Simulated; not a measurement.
# Ir4Yb2, PBE: a self-consistent calculation at fixed positions

Program: an electronic-structure code (development build), plane waves with its own PAW datasets. The cell is a known structure type with other elements put in, then strained and with its atoms displaced. It was generated, and needn't be a real material.

## Input

Lengths are in Å, energies in eV and positions fractional. Keys for the starting density, mixing and convergence are left out.

```yaml
crystal:
  lattice:
    - [-0.065976, 3.808554, 3.726573]
    - [3.705347, -0.010722, 3.671319]
    - [3.783746, 3.831698, -0.08912]
  atoms:
    - { symbol: Ir, position: [0.627601, 0.624113, 0.627996] }
    - { symbol: Ir, position: [0.121347, 0.62809, 0.635897] }
    - { symbol: Ir, position: [0.630615, 0.62192, 0.110088] }
    - { symbol: Ir, position: [0.628605, 0.125568, 0.611687] }
    - { symbol: Yb, position: [0.004156, 0.998664, 0.001922] }
    - { symbol: Yb, position: [0.274263, 0.24363, 0.241088] }
kpoints:
  mp_grid: { grid: [4, 4, 4], shift: [0.5, 0.0, 0.5] }
magnetization:
  spin_polarized: false
scf:
  occupations: { method: fermi_dirac }
  lower_state_search: "off"
hamiltonian:
  pseudopotentials: { kind: paw }
  xc: pbe
basis:
  ecutwfc: 420
```

## Result

- Free energy: -75335.0130 eV per cell, -12555.8355 eV per atom (its zero depends on the PAW datasets)
- Energy extrapolated to zero smearing: -75334.8143 eV per cell
- Valence electrons: 116
- k-points at the start of the run: 32
- Spin: not polarised

Electrons near each atom are the smooth valence density's integral over a sphere (radii in Å: Ir 1.40, Yb 1.40). The spheres may overlap, only waves up to 11 Å⁻¹ are summed, and the values aren't ionic charges.

| Atom | Electrons |
|---|---|
| Ir 1 | 16.13 |
| Ir 2 | 16.09 |
| Ir 3 | 16.10 |
| Ir 4 | 16.12 |
| Yb 5 | 22.12 |
| Yb 6 | 22.12 |

Long-wave Fourier components of the smooth valence density, as its integral over the cell times exp(-iG·r), in electrons:

| h k l | d, Å | Re | Im |
|---|---|---|---|
| 0 0 1 | 4.441 | 3.12 | -0.41 |
| 1 0 0 | 4.405 | -0.97 | -0.52 |
| 0 1 0 | 4.318 | 1.86 | -1.06 |
| 1 1 1 | 4.301 | 3.24 | -0.31 |
| 1 0 1 | 3.825 | 0.23 | 1.11 |
| 0 1 1 | 3.775 | -3.45 | -1.90 |
| 1 1 0 | 3.741 | 0.07 | 1.74 |
| 1 0 -1 | 2.710 | 30.3 | -3.99 |
| 1 1 2 | 2.691 | 30.4 | -1.68 |
| 0 1 -1 | 2.687 | 30.4 | 2.16 |
| 1 -1 0 | 2.683 | 30.1 | -4.33 |
| 2 1 1 | 2.663 | 29.9 | -2.55 |
| 1 2 1 | 2.608 | 29.7 | -0.71 |
| 1 0 2 | 2.315 | 22.5 | 24.9 |

This state isn't known to be the ground state.
